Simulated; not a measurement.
# Sc2Co4, r2SCAN: a self-consistent calculation at fixed positions

Program: an electronic-structure code (development build), plane waves with its own PAW datasets. The cell matches entry 1524430 of the Crystallography Open Database, at 1.047 times its volume per atom.

## Input

Lengths are in Å, energies in eV and positions fractional. Keys for the starting density, mixing and convergence are left out.

```yaml
crystal:
  lattice:
    - [0.0, 3.497967, 3.497967]
    - [3.497967, 0.0, 3.497967]
    - [3.497967, 3.497967, 0.0]
  atoms:
    - { symbol: Sc, position: [0.0, 0.0, 0.0] }
    - { symbol: Sc, position: [0.25, 0.25, 0.25] }
    - { symbol: Co, position: [0.625, 0.625, 0.625] }
    - { symbol: Co, position: [0.125, 0.625, 0.625] }
    - { symbol: Co, position: [0.625, 0.625, 0.125] }
    - { symbol: Co, position: [0.625, 0.125, 0.625] }
kpoints:
  mp_grid: { grid: [5, 5, 5], shift: [0.0, 0.0, 0.0] }
magnetization:
  spin_polarized: false
scf:
  occupations: { method: fermi_dirac }
  lower_state_search: "off"
hamiltonian:
  pseudopotentials: { kind: paw }
  xc: r2scan
basis:
  ecutwfc: 500
```

## Result

- Free energy: -24807.9680 eV per cell, -4134.6613 eV per atom (its zero depends on the PAW datasets)
- Energy extrapolated to zero smearing: -24807.8330 eV per cell
- Valence electrons: 90
- k-points at the start of the run: 10
- Spin: not polarised

Electrons near each atom are the smooth valence density's integral over a sphere (radii in Å: Sc 1.40, Co 1.39). The spheres may overlap, only waves up to 11 Å⁻¹ are summed, and the values aren't ionic charges.

| Atom | Electrons |
|---|---|
| Sc 1 | 9.46 |
| Sc 2 | 9.46 |
| Co 3 | 16.92 |
| Co 4 | 16.92 |
| Co 5 | 16.92 |
| Co 6 | 16.92 |

Long-wave Fourier components of the smooth valence density, as its integral over the cell times exp(-iG·r), in electrons:

| h k l | d, Å | Re | Im |
|---|---|---|---|
| 0 0 1 | 4.039 | -12.4 | 12.4 |
| 0 1 0 | 4.039 | -12.4 | 12.4 |
| 1 0 0 | 4.039 | -12.4 | 12.4 |
| 1 1 1 | 4.039 | -12.4 | -12.4 |
| 0 1 -1 | 2.473 | 10.4 | 0.00 |
| 1 0 -1 | 2.473 | 10.4 | 0.00 |
| 1 1 2 | 2.473 | 10.4 | 0.00 |
| 1 2 1 | 2.473 | 10.4 | 0.00 |
| 1 -1 0 | 2.473 | 10.4 | 0.00 |
| 2 1 1 | 2.473 | 10.4 | 0.00 |
| 0 1 2 | 2.109 | 18.5 | 18.5 |
| 0 2 1 | 2.109 | 18.5 | 18.5 |
| 1 0 2 | 2.109 | 18.5 | 18.5 |
| 1 1 -1 | 2.109 | 18.5 | -18.5 |

This state isn't known to be the ground state.
